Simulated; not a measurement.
# O4Ba2Ce, r2SCAN: a self-consistent calculation at fixed positions

Program: an electronic-structure code (development build), plane waves with its own PAW datasets. The cell is a known structure type with other elements put in, at an estimated volume. It was generated, and needn't be a real material.

## Input

Lengths are in Å, energies in eV and positions fractional. Keys for the starting density, mixing and convergence are left out.

```yaml
crystal:
  lattice:
    - [0.0, 4.429918, 0.0]
    - [4.429918, 0.0, 0.0]
    - [2.214959, 2.214959, -7.157723]
  atoms:
    - { symbol: O, position: [0.172, 0.172, 0.656] }
    - { symbol: O, position: [0.828, 0.828, 0.344] }
    - { symbol: Ba, position: [0.3524, 0.3524, 0.2952] }
    - { symbol: Ba, position: [0.6476, 0.6476, 0.7048] }
    - { symbol: Ce, position: [0.0, 0.0, 0.0] }
    - { symbol: O, position: [0.5, 0.0, 0.0] }
    - { symbol: O, position: [0.0, 0.5, 0.0] }
kpoints:
  mp_grid: { grid: [4, 4, 3], shift: [0.5, 0.5, 0.0] }
magnetization:
  spin_polarized: false
scf:
  occupations: { method: cold, width: 0.0191 }
  lower_state_search: standard
hamiltonian:
  pseudopotentials: { kind: paw }
  xc: r2scan
basis:
  ecutwfc: 500
```

## Result

- Free energy: -20804.7175 eV per cell, -2972.1025 eV per atom (its zero depends on the PAW datasets)
- Energy extrapolated to zero smearing: -20804.7175 eV per cell
- Valence electrons: 56
- k-points at the start of the run: 16
- Spin: not polarised

Electrons near each atom are the smooth valence density's integral over a sphere (radii in Å: O 0.95, Ba 1.40, Ce 1.40). The spheres may overlap, only waves up to 11 Å⁻¹ are summed, and the values aren't ionic charges.

| Atom | Electrons |
|---|---|
| O 1 | 5.57 |
| O 2 | 5.57 |
| Ba 3 | 7.33 |
| Ba 4 | 7.33 |
| Ce 5 | 9.50 |
| O 6 | 5.70 |
| O 7 | 5.70 |

Long-wave Fourier components of the smooth valence density, as the integral over the cell of the density times exp(-iG·r), in electrons:

| h k l | d, Å | Re | Im |
|---|---|---|---|
| 0 0 1 | 7.158 | 10.4 | 0.00 |
| 0 1 0 | 4.232 | 5.53 | 0.00 |
| 0 1 1 | 4.232 | 5.53 | 0.00 |
| 1 0 0 | 4.232 | 5.53 | 0.00 |
| 1 0 1 | 4.232 | 5.53 | 0.00 |
| 0 0 2 | 3.579 | 4.42 | 0.00 |
| 0 1 2 | 3.247 | 2.83 | 0.00 |
| 0 1 -1 | 3.247 | 2.83 | 0.00 |
| 1 0 2 | 3.247 | 2.83 | 0.00 |
| 1 0 -1 | 3.247 | 2.83 | 0.00 |
| 1 1 1 | 3.132 | 12.4 | 0.00 |
| 1 -1 0 | 3.132 | 12.4 | 0.00 |
| 1 1 0 | 2.870 | -11.4 | 0.00 |
| 1 1 2 | 2.870 | -11.4 | 0.00 |

This state isn't known to be the ground state. Spin polarisation was switched off, and a magnetic state may lie much lower.
